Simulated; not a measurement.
# Cr2Ta2N2, r2SCAN: a self-consistent calculation at fixed positions

Program: an electronic-structure code (development build), plane waves with its own PAW datasets. The cell is a known structure type with other elements put in, then strained and with its atoms displaced. It was generated, and needn't be a real material.

## Input

Lengths are in Å, energies in eV and positions fractional. Keys for the starting density, mixing and convergence are left out.

```yaml
crystal:
  lattice:
    - [2.977811, -0.016599, -0.0026]
    - [-0.016599, 3.051396, -0.073806]
    - [-0.006582, -0.18685, 7.5293]
  atoms:
    - { symbol: Cr, position: [0.982854, 0.495524, 0.897258] }
    - { symbol: Cr, position: [0.476342, 0.996196, 0.103983] }
    - { symbol: Ta, position: [0.980836, 0.493977, 0.335725] }
    - { symbol: Ta, position: [0.509733, 0.017485, 0.667965] }
    - { symbol: "N", position: [0.018672, 0.504213, 0.620697] }
    - { symbol: "N", position: [0.502271, 0.981172, 0.378997] }
kpoints:
  mp_grid: { grid: [6, 6, 3], shift: [0.5, 0.5, 0.0] }
magnetization:
  spin_polarized: false
scf:
  occupations: { method: fermi_dirac }
  lower_state_search: "off"
hamiltonian:
  pseudopotentials: { kind: paw }
  xc: r2scan
basis:
  ecutwfc: 500
```

## Result

- Free energy: -27427.7994 eV per cell, -4571.2999 eV per atom (its zero depends on the PAW datasets)
- Energy extrapolated to zero smearing: -27427.7574 eV per cell
- Valence electrons: 64
- k-points at the start of the run: 54
- Spin: not polarised

Electrons near each atom are the smooth valence density's integral over a sphere (radii in Å: Cr 1.40, Ta 1.40, N 1.02). The spheres may overlap, only waves up to 11 Å⁻¹ are summed, and the values aren't ionic charges.

| Atom | Electrons |
|---|---|
| Cr 1 | 13.69 |
| Cr 2 | 13.68 |
| Ta 3 | 11.69 |
| Ta 4 | 11.67 |
| N 5 | 5.23 |
| N 6 | 5.23 |

Long-wave Fourier components of the smooth valence density, as its integral over the cell times exp(-iG·r), in electrons:

| h k l | d, Å | Re | Im |
|---|---|---|---|
| 0 0 1 | 7.523 | 2.50 | 0.05 |
| 0 0 2 | 3.761 | -1.97 | 0.15 |
| 0 1 0 | 3.049 | -0.06 | -0.57 |
| 1 0 0 | 2.978 | -0.01 | 0.47 |
| 0 1 -1 | 2.875 | -0.79 | 4.77 |
| 0 1 1 | 2.778 | 0.99 | -4.72 |
| 1 0 -1 | 2.771 | 0.77 | -5.28 |
| 1 0 1 | 2.767 | -0.80 | 4.12 |
| 0 0 3 | 2.507 | 7.83 | -0.28 |
| 0 1 -2 | 2.427 | -0.14 | 18.6 |
| 1 0 -2 | 2.337 | 2.85 | -17.8 |
| 1 0 2 | 2.332 | -2.18 | 16.7 |
| 0 1 2 | 2.313 | -0.45 | -16.8 |
| 1 -1 0 | 2.142 | -26.6 | -1.42 |

This state isn't known to be the ground state.
